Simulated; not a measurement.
# Nd2O3Fe2Ge2Er, PBE +U: a self-consistent calculation at fixed positions

Program: an electronic-structure code (development build), plane waves with its own PAW datasets. The cell is a stack of two films. It was generated, and needn't be a real material.

## Input

Lengths are in Å, energies in eV and positions fractional. Keys for the starting density, mixing and convergence are left out.

```yaml
crystal:
  lattice:
    - [3.887086, -0.045207, 0.01227]
    - [-0.918053, -3.578075, -0.098095]
    - [0.036551, 0.303265, 12.07092]
  atoms:
    - { symbol: Nd, position: [0.37702, 0.234369, 0.361237] }
    - { symbol: Nd, position: [0.058623, 0.536175, 0.108282] }
    - { symbol: O, position: [0.90795, 0.100012, 0.235272] }
    - { symbol: O, position: [0.699231, 0.606047, 0.235714] }
    - { symbol: O, position: [0.458405, 0.865564, 0.222958] }
    - { symbol: Fe, position: [0.551088, 0.353691, 0.663672] }
    - { symbol: Fe, position: [0.05561, 0.809679, 0.669246] }
    - { symbol: Ge, position: [0.568072, 0.795486, 0.561648] }
    - { symbol: Ge, position: [0.093307, 0.374026, 0.803047] }
    - { symbol: Er, position: [0.570288, 0.817706, 0.909376] }
kpoints:
  mp_grid: { grid: [5, 5, 2], shift: [0.0, 0.0, 0.5] }
magnetization:
  spin_polarized: false
scf:
  occupations: { method: fermi_dirac }
hamiltonian:
  pseudopotentials: { kind: paw }
  xc: pbe
  hubbard:
    projectors: all-electron-ortho-atomic
    sites:
      - { species: Er, l: f, u_eff: 2.72 }
      - { species: Fe, l: d, u_eff: 6.18 }
      - { species: Nd, l: f, u_eff: 4.96 }
basis:
  ecutwfc: 420
```

## Result

- Free energy: -45975.4946 eV per cell, -4597.5495 eV per atom (its zero depends on the PAW datasets)
- Energy extrapolated to zero smearing: -45975.3456 eV per cell
- Valence electrons: 128
- k-points at the start of the run: 25
- Spin: not polarised

Electrons near each atom are the smooth valence density's integral over a sphere (radii in Å: Nd 1.40, O 0.95, Fe 1.40, Ge 1.40, Er 1.40). The spheres may overlap, only waves up to 11 Å⁻¹ are summed, and the values aren't ionic charges.

| Atom | Electrons |
|---|---|
| Nd 1 | 11.73 |
| Nd 2 | 11.88 |
| O 3 | 5.69 |
| O 4 | 5.77 |
| O 5 | 5.78 |
| Fe 6 | 16.23 |
| Fe 7 | 16.04 |
| Ge 8 | 13.51 |
| Ge 9 | 13.28 |
| Er 10 | 20.19 |

Eigenvalues of the Hubbard occupation matrices (for one spin):

- Nd 1 4f: 0.01 0.01 0.01 0.01 0.02 0.63 0.99
- Nd 2 4f: 0.01 0.01 0.01 0.01 0.02 0.63 0.98
- Fe 6 3d: 0.12 0.77 0.81 0.88 0.94
- Fe 7 3d: 0.12 0.70 0.85 0.90 0.93
- Er 10 4f: 0.01 0.96 0.97 0.98 0.99 0.99 0.99

Long-wave Fourier components of the smooth valence density, as its integral over the cell times exp(-iG·r), in electrons:

| h k l | d, Å | Re | Im |
|---|---|---|---|
| 0 0 1 | 12.058 | -2.05 | 20.6 |
| 0 0 2 | 6.029 | -23.2 | -12.5 |
| 0 0 3 | 4.019 | 8.39 | 23.2 |
| 1 0 0 | 3.776 | -16.2 | 2.31 |
| 1 0 -1 | 3.611 | 8.78 | 2.94 |
| 1 0 1 | 3.597 | 9.43 | 0.17 |
| 0 1 0 | 3.585 | -4.60 | 16.5 |
| 0 1 -1 | 3.486 | 3.71 | 10.7 |
| 0 1 1 | 3.389 | -11.1 | 2.71 |
| 1 0 -2 | 3.210 | -19.2 | 16.3 |
| 1 0 2 | 3.191 | -12.0 | -5.75 |
| 0 1 -2 | 3.154 | -2.46 | 6.72 |
| 0 0 4 | 3.015 | -19.0 | 12.9 |
| 0 1 2 | 3.014 | 15.2 | 22.6 |

This state isn't known to be the ground state.
